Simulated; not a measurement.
# SbSe4Na3, PBE: a self-consistent calculation at fixed positions

Program: an electronic-structure code (development build), plane waves with its own PAW datasets. The cell is strained, with displaced atoms. It was generated, and needn't be a real material.

## Input

Lengths are in Å, energies in eV and positions fractional. Keys for the starting density, mixing and convergence are left out.

```yaml
crystal:
  lattice:
    - [-3.632299, 3.704207, 3.79362]
    - [3.720014, -3.681704, 3.858832]
    - [3.638592, 3.687998, -3.771117]
  atoms:
    - { symbol: Sb, position: [0.977768, 0.014899, 0.998293] }
    - { symbol: Se, position: [0.384995, 0.363768, 0.390924] }
    - { symbol: Se, position: [0.60084, 0.026079, 0.982558] }
    - { symbol: Se, position: [0.043338, 0.989411, 0.613033] }
    - { symbol: Se, position: [0.041464, 0.661349, 0.045098] }
    - { symbol: Na, position: [0.044443, 0.535611, 0.548211] }
    - { symbol: Na, position: [0.449775, 0.019195, 0.488337] }
    - { symbol: Na, position: [0.515576, 0.506329, 0.011445] }
kpoints:
  mp_grid: { grid: [4, 4, 4], shift: [0.0, 0.0, 0.0] }
magnetization:
  spin_polarized: false
scf:
  occupations: { method: fermi_dirac }
  lower_state_search: "off"
hamiltonian:
  pseudopotentials: { kind: paw }
  xc: pbe
basis:
  ecutwfc: 420
```

## Result

- Free energy: -32825.2016 eV per cell, -4103.1502 eV per atom (its zero depends on the PAW datasets)
- Energy extrapolated to zero smearing: -32825.2009 eV per cell
- Valence electrons: 106
- k-points at the start of the run: 36
- Spin: not polarised

Electrons near each atom are the smooth valence density's integral over a sphere (radii in Å: Sb 1.40, Se 1.40, Na 1.40). The spheres may overlap, only waves up to 11 Å⁻¹ are summed, and the values aren't ionic charges.

| Atom | Electrons |
|---|---|
| Sb 1 | 13.19 |
| Se 2 | 15.05 |
| Se 3 | 15.03 |
| Se 4 | 14.97 |
| Se 5 | 15.02 |
| Na 6 | 8.23 |
| Na 7 | 8.38 |
| Na 8 | 8.18 |

Long-wave Fourier components of the smooth valence density, as the integral over the cell of the density times exp(-iG·r), in electrons:

| h k l | d, Å | Re | Im |
|---|---|---|---|
| 0 1 0 | 5.366 | 15.6 | -0.06 |
| 1 0 0 | 5.332 | 9.54 | -10.6 |
| 0 1 -1 | 5.300 | 11.2 | -1.25 |
| 1 0 -1 | 5.242 | 8.93 | 7.83 |
| 0 0 1 | 5.219 | 10.4 | -0.78 |
| 1 -1 0 | 5.210 | 8.97 | -10.3 |
| 1 1 -1 | 3.825 | -1.39 | 3.81 |
| 1 -1 1 | 3.696 | -9.17 | 5.40 |
| 1 -1 -1 | 3.679 | -5.64 | 7.28 |
| 1 1 0 | 3.116 | 2.95 | 29.1 |
| 0 2 -1 | 3.102 | -2.50 | -32.3 |
| 2 0 -1 | 3.066 | -3.06 | -23.4 |
| 1 1 -2 | 3.055 | 2.74 | 28.5 |
| 0 1 1 | 3.053 | 0.84 | 24.7 |

This state isn't known to be the ground state.
